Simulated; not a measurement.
# PtCuGa3, a composed functional: a self-consistent calculation at fixed positions

Program: an electronic-structure code (development build), plane waves with its own PAW datasets. The cell is a known structure type with other elements put in, then strained and with its atoms displaced. It was generated, and needn't be a real material.

## Input

Lengths are in Å, energies in eV and positions fractional. Keys for the starting density, mixing and convergence are left out.

```yaml
crystal:
  lattice:
    - [0.018907, 3.907601, -0.015283]
    - [3.843063, 0.018907, 0.039999]
    - [1.879844, 1.982794, -4.936311]
  atoms:
    - { symbol: Pt, position: [0.133824, 0.118675, 0.78417] }
    - { symbol: Cu, position: [0.522539, 0.48176, 0.976929] }
    - { symbol: Ga, position: [0.842954, 0.425023, 0.275] }
    - { symbol: Ga, position: [0.378268, 0.817265, 0.269452] }
    - { symbol: Ga, position: [0.727198, 0.734972, 0.505814] }
kpoints:
  mp_grid: { grid: [3, 3, 2], shift: [0, 0, 0] }
magnetization:
  spin_polarized: false
scf:
  occupations: { method: fermi_dirac, width: 0.0101 }
hamiltonian:
  pseudopotentials: { kind: paw }
  xc: { exchange: pbe, correlation: pbe, exx: { coeff: 0.434 } }
basis:
  ecutwfc: 420
```

## Result

The hybrid ran on the mesh above. Its free energy and density were then corrected to a 5×5×4 mesh, by adding the change that a PBE run showed between the two meshes.

- Free energy: -30493.7937 eV per cell, -6098.7587 eV per atom (its zero depends on the PAW datasets)
- Valence electrons: 76
- k-points at the start of the run: 10
- Spin: not polarised

Electrons near each atom are the smooth valence density's integral over a sphere (radii in Å: Pt 1.40, Cu 1.40, Ga 1.40). The spheres may overlap, only waves up to 11 Å⁻¹ are summed, and the values aren't ionic charges.

| Atom | Electrons |
|---|---|
| Pt 1 | 16.86 |
| Cu 2 | 18.88 |
| Ga 3 | 12.76 |
| Ga 4 | 12.53 |
| Ga 5 | 12.89 |

Long-wave Fourier components of the smooth valence density, as its integral over the cell times exp(-iG·r), in electrons:

| h k l | d, Å | Re | Im |
|---|---|---|---|
| 0 0 1 | 4.948 | 5.87 | -4.61 |
| 1 0 1 | 3.644 | -2.19 | -2.47 |
| 1 0 0 | 3.624 | -10.2 | 4.04 |
| 0 1 0 | 3.607 | -12.0 | 4.06 |
| 0 1 1 | 3.557 | 1.18 | -2.41 |
| 1 1 1 | 2.753 | 15.4 | 1.51 |
| 1 -1 0 | 2.726 | 16.6 | -5.11 |
| 1 0 2 | 2.530 | -15.9 | 13.9 |
| 0 1 -1 | 2.529 | -20.0 | -19.9 |
| 1 0 -1 | 2.511 | -17.8 | -13.4 |
| 0 1 2 | 2.477 | -12.9 | 5.91 |
| 0 0 2 | 2.474 | -2.83 | 11.5 |
| 1 1 0 | 2.415 | 6.93 | -26.2 |
| 1 -1 1 | 2.409 | 8.67 | 20.9 |

This state isn't known to be the ground state.
